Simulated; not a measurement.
# Sn2S2Ni3, a composed functional: a self-consistent calculation at fixed positions

Program: an electronic-structure code (development build), plane waves with its own PAW datasets. The cell is strained, with displaced atoms. It was generated, and needn't be a real material.

## Input

Lengths are in Å, energies in eV and positions fractional. Keys for the starting density, mixing and convergence are left out.

```yaml
crystal:
  lattice:
    - [2.707811, 1.602746, 4.399522]
    - [-2.809649, 1.58277, 4.469936]
    - [-0.068218, -3.061849, 4.390382]
  atoms:
    - { symbol: Sn, position: [0.512417, 0.493814, 0.492636] }
    - { symbol: S, position: [0.218448, 0.225275, 0.218735] }
    - { symbol: S, position: [0.740244, 0.845668, 0.758414] }
    - { symbol: Ni, position: [0.437868, 0.52584, 0.035609] }
    - { symbol: Ni, position: [0.011834, 0.483288, 0.527607] }
    - { symbol: Ni, position: [0.459363, 0.011505, 0.506283] }
    - { symbol: Sn, position: [0.980068, 0.020903, 0.975036] }
kpoints:
  mp_grid: { grid: [2, 2, 3], shift: [0, 0, 0] }
magnetization:
  spin_polarized: false
scf:
  occupations: { method: fermi_dirac }
hamiltonian:
  pseudopotentials: { kind: paw }
  xc: { exchange: pbesol, correlation: pbesol, exx: { coeff: 0.143 } }
basis:
  ecutwfc: 420
```

## Result

The hybrid ran on the mesh above. Its free energy and density were then corrected to a 4×4×4 mesh, by adding the change that a PBEsol run showed between the two meshes.

- Free energy: -31134.6514 eV per cell, -4447.8073 eV per atom (its zero depends on the PAW datasets)
- Valence electrons: 94
- k-points at the start of the run: 8
- Spin: not polarised

Electrons near each atom are the smooth valence density's integral over a sphere (radii in Å: Sn 1.40, S 1.32, Ni 1.38). The spheres may overlap, only waves up to 11 Å⁻¹ are summed, and the values aren't ionic charges.

| Atom | Electrons |
|---|---|
| Sn 1 | 12.19 |
| S 2 | 5.74 |
| S 3 | 5.49 |
| Ni 4 | 18.10 |
| Ni 5 | 17.98 |
| Ni 6 | 18.41 |
| Sn 7 | 12.22 |

Long-wave Fourier components of the smooth valence density, as its integral over the cell times exp(-iG·r), in electrons:

| h k l | d, Å | Re | Im |
|---|---|---|---|
| 0 1 0 | 4.500 | -12.6 | -2.70 |
| 1 0 0 | 4.463 | -13.5 | -8.95 |
| 1 1 1 | 4.418 | 42.2 | 1.66 |
| 0 0 1 | 4.365 | -14.9 | 1.07 |
| 0 1 1 | 3.890 | -0.70 | 8.39 |
| 1 1 0 | 3.843 | -2.24 | 0.36 |
| 1 0 1 | 3.793 | -2.62 | 5.43 |
| 1 -1 0 | 2.758 | 4.49 | 7.51 |
| 1 2 1 | 2.755 | 4.53 | 3.27 |
| 1 0 -1 | 2.713 | 7.86 | -5.93 |
| 2 1 1 | 2.704 | 6.58 | -11.0 |
| 0 1 -1 | 2.695 | 4.83 | -0.14 |
| 1 1 2 | 2.675 | 4.89 | 2.65 |
| 0 2 1 | 2.367 | -15.7 | -5.09 |

This state isn't known to be the ground state.
